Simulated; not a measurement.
# Na2Cl2, PBE: a self-consistent calculation at fixed positions

Program: an electronic-structure code (development build), plane waves with its own PAW datasets. The cell is disordered. It was generated, and needn't be a real material.

## Input

Lengths are in Å, energies in eV and positions fractional. Keys for the starting density, mixing and convergence are left out.

```yaml
crystal:
  lattice:
    - [4.506505, 0.27341, -0.055629]
    - [0.603039, 4.591452, 0.914986]
    - [-0.840704, 0.544662, 4.915379]
  atoms:
    - { symbol: Na, position: [0.068356, 0.165969, 0.010804] }
    - { symbol: Na, position: [0.810422, 0.842593, 0.548741] }
    - { symbol: Cl, position: [0.432773, 0.414623, 0.570891] }
    - { symbol: Cl, position: [0.438856, 0.587244, 0.054291] }
kpoints:
  mp_grid: { grid: [4, 4, 4], shift: [0.0, 0.5, 0.5] }
magnetization:
  spin_polarized: false
scf:
  occupations: { method: fermi_dirac }
  lower_state_search: "off"
hamiltonian:
  pseudopotentials: { kind: paw }
  xc: pbe
basis:
  ecutwfc: 420
```

## Result

- Free energy: -5135.4944 eV per cell, -1283.8736 eV per atom (its zero depends on the PAW datasets)
- Energy extrapolated to zero smearing: -5135.4866 eV per cell
- Valence electrons: 32
- k-points at the start of the run: 32
- Spin: not polarised

Electrons near each atom are the smooth valence density's integral over a sphere (radii in Å: Na 1.40, Cl 1.28). The spheres may overlap, only waves up to 11 Å⁻¹ are summed, and the values aren't ionic charges.

| Atom | Electrons |
|---|---|
| Na 1 | 8.17 |
| Na 2 | 8.14 |
| Cl 3 | 6.26 |
| Cl 4 | 6.26 |

Long-wave Fourier components of the smooth valence density, as its integral over the cell times exp(-iG·r), in electrons:

| h k l | d, Å | Re | Im |
|---|---|---|---|
| 0 0 1 | 4.688 | 0.61 | 2.43 |
| 0 1 0 | 4.402 | -1.12 | -0.16 |
| 1 0 0 | 4.312 | -0.09 | -0.29 |
| 0 1 1 | 3.878 | -0.62 | -6.84 |
| 1 0 -1 | 3.629 | 5.64 | -9.13 |
| 1 1 0 | 3.543 | 3.38 | 1.59 |
| 1 1 1 | 2.913 | 2.18 | -16.1 |
| 1 -1 -1 | 2.856 | -2.77 | 3.00 |
| 1 0 1 | 2.856 | 1.61 | -8.45 |
| 0 1 -1 | 2.798 | 0.51 | -8.26 |
| 1 -1 0 | 2.762 | 16.3 | 7.07 |
| 1 1 -1 | 2.748 | 8.71 | -12.8 |
| 0 1 2 | 2.409 | 4.89 | -0.27 |
| 0 0 2 | 2.344 | 13.9 | -7.38 |

This state isn't known to be the ground state.
